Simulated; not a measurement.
# K2Te4Er2, r2SCAN +U: a self-consistent calculation at fixed positions

Program: an electronic-structure code (development build), plane waves with its own PAW datasets. The cell is a known structure type with other elements put in, at an estimated volume. It was generated, and needn't be a real material.

## Input

Lengths are in Å, energies in eV and positions fractional. Keys for the starting density, mixing and convergence are left out.

```yaml
crystal:
  lattice:
    - [0.0, 5.28058391, 7.97452783]
    - [-2.28656335, 3.96044018, 0.0]
    - [4.57312669, 2.64029644, -7.97452783]
  atoms:
    - { symbol: K, position: [0.0, 0.0, 0.5] }
    - { symbol: K, position: [0.5, 0.0, 0.0] }
    - { symbol: Te, position: [0.02036, 0.47964, 0.23982] }
    - { symbol: Te, position: [0.52036, 0.47964, 0.73982] }
    - { symbol: Te, position: [0.47964, 0.52036, 0.26018] }
    - { symbol: Te, position: [0.97964, 0.52036, 0.76018] }
    - { symbol: Er, position: [0.0, 0.0, 0.0], spin: 3.0 }
    - { symbol: Er, position: [0.5, 0.0, 0.5], spin: -3.0 }
kpoints:
  mp_grid: { grid: [3, 5, 3], shift: [0.0, 0.5, 0.5] }
magnetization:
  spin_polarized: true
scf:
  occupations: { method: fermi_dirac }
hamiltonian:
  pseudopotentials: { kind: paw }
  xc: r2scan
  hubbard:
    projectors: all-electron-ortho-atomic
    sites: [{ species: Er, l: f, u_eff: 7.27 }]
basis:
  ecutwfc: 500
```

## Result

- Free energy: -55275.9556 eV per cell, -6909.4944 eV per atom (its zero depends on the PAW datasets)
- Energy extrapolated to zero smearing: -55275.9556 eV per cell
- Valence electrons: 126
- k-points at the start of the run: 23
- Spin: collinear
- Total spin moment of the cell: about 0.0 μB

Electrons near each atom are the smooth valence density's integral over a sphere (radii in Å: K 1.40, Te 1.40, Er 1.40). The spheres may overlap, only waves up to 11 Å⁻¹ are summed, and the values aren't ionic charges. The spin moments are the program's own, from other spheres that don't overlap.

| Atom | Electrons | Spin moment, μB |
|---|---|---|
| K 1 | 7.85 | 0.00 |
| K 2 | 7.85 | 0.00 |
| Te 3 | 14.22 | -0.01 |
| Te 4 | 14.22 | 0.01 |
| Te 5 | 14.22 | 0.01 |
| Te 6 | 14.22 | -0.01 |
| Er 7 | 19.57 | 3.04 |
| Er 8 | 19.57 | -3.04 |

Long-wave Fourier components of the smooth valence density, as its integral over the cell times exp(-iG·r), in electrons:

| h k l | d, Å | Re | Im |
|---|---|---|---|
| 1 0 -1 | 7.974 | 35.7 | 0.00 |
| 2 0 -2 | 3.987 | 2.39 | 0.00 |
| 1 0 1 | 3.907 | 17.7 | 0.00 |
| 1 1 1 | 3.907 | 17.7 | 0.00 |
| 1 1 -1 | 3.907 | 17.7 | 0.00 |
| 0 0 2 | 3.760 | -0.27 | 0.00 |
| 2 1 0 | 3.760 | -0.27 | 0.00 |
| 0 1 0 | 3.760 | -0.28 | 0.00 |
| 2 0 0 | 3.302 | 80.7 | 0.00 |
| 0 1 2 | 3.302 | 80.7 | 0.00 |
| 2 1 -2 | 3.302 | 80.7 | 0.00 |
| 1 0 -3 | 3.051 | 6.56 | 0.00 |
| 3 1 -1 | 3.051 | 6.56 | 0.00 |
| 1 -1 -1 | 3.051 | 6.56 | 0.00 |

This state isn't known to be the ground state. An open f shell has many self-consistent states, and a run often ends in a higher one.
